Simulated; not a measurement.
# Al2N2, Hartree-Fock: a self-consistent calculation at fixed positions

Program: an electronic-structure code (development build), plane waves with its own PAW datasets. The cell is strained, with displaced atoms. It was generated, and needn't be a real material.

## Input

Lengths are in Å, energies in eV and positions fractional. Keys for the starting density, mixing and convergence are left out.

```yaml
crystal:
  lattice:
    - [-1.976083, 4.002475, 2.046381]
    - [1.95581, -0.02279, 2.071688]
    - [1.929757, 1.976443, 0.003263]
  atoms:
    - { symbol: Al, position: [0.998382, 0.980631, 0.009159] }
    - { symbol: Al, position: [0.5038, 0.506073, 0.003541] }
    - { symbol: "N", position: [0.25067, 0.756461, 0.480714] }
    - { symbol: "N", position: [0.760136, 0.254606, 0.512891] }
kpoints:
  mp_grid: { grid: [2, 4, 5], shift: [0, 0, 0] }
magnetization:
  spin_polarized: false
scf:
  occupations: { method: gaussian, width: 0.0259 }
hamiltonian:
  pseudopotentials: { kind: paw }
  xc: hf
basis:
  ecutwfc: 420
```

## Result

The hybrid ran on the mesh above. Its free energy and density were then corrected to a 4×7×8 mesh, by adding the change that a PBE run showed between the two meshes.

- Free energy: -1812.6248 eV per cell, -453.1562 eV per atom (its zero depends on the PAW datasets)
- Valence electrons: 16
- k-points at the start of the run: 22
- Spin: not polarised

Electrons near each atom are the smooth valence density's integral over a sphere (radii in Å: Al 1.40, N 1.02). The spheres may overlap, only waves up to 11 Å⁻¹ are summed, and the values aren't ionic charges.

| Atom | Electrons |
|---|---|
| Al 1 | 3.65 |
| Al 2 | 3.47 |
| N 3 | 5.38 |
| N 4 | 5.39 |

Long-wave Fourier components of the smooth valence density, as its integral over the cell times exp(-iG·r), in electrons:

| h k l | d, Å | Re | Im |
|---|---|---|---|
| 1 0 0 | 4.629 | 0.27 | 0.02 |
| 0 1 0 | 2.480 | 0.04 | 0.03 |
| 1 0 1 | 2.396 | -0.77 | 0.01 |
| 0 1 1 | 2.358 | 0.57 | 0.01 |
| 1 -1 0 | 2.334 | -5.53 | -0.02 |
| 2 0 0 | 2.315 | -5.46 | 0.39 |
| 1 1 1 | 2.298 | -5.38 | 0.28 |
| 0 0 1 | 2.293 | -5.39 | -0.13 |
| 1 1 0 | 2.064 | 4.52 | -0.32 |
| 2 0 1 | 1.994 | 4.08 | -0.20 |
| 1 -1 -1 | 1.948 | 3.87 | -0.08 |
| 2 1 1 | 1.850 | -0.60 | 0.03 |
| 2 -1 0 | 1.832 | -0.24 | 0.00 |
| 1 0 -1 | 1.827 | 0.28 | -0.03 |

This state isn't known to be the ground state.
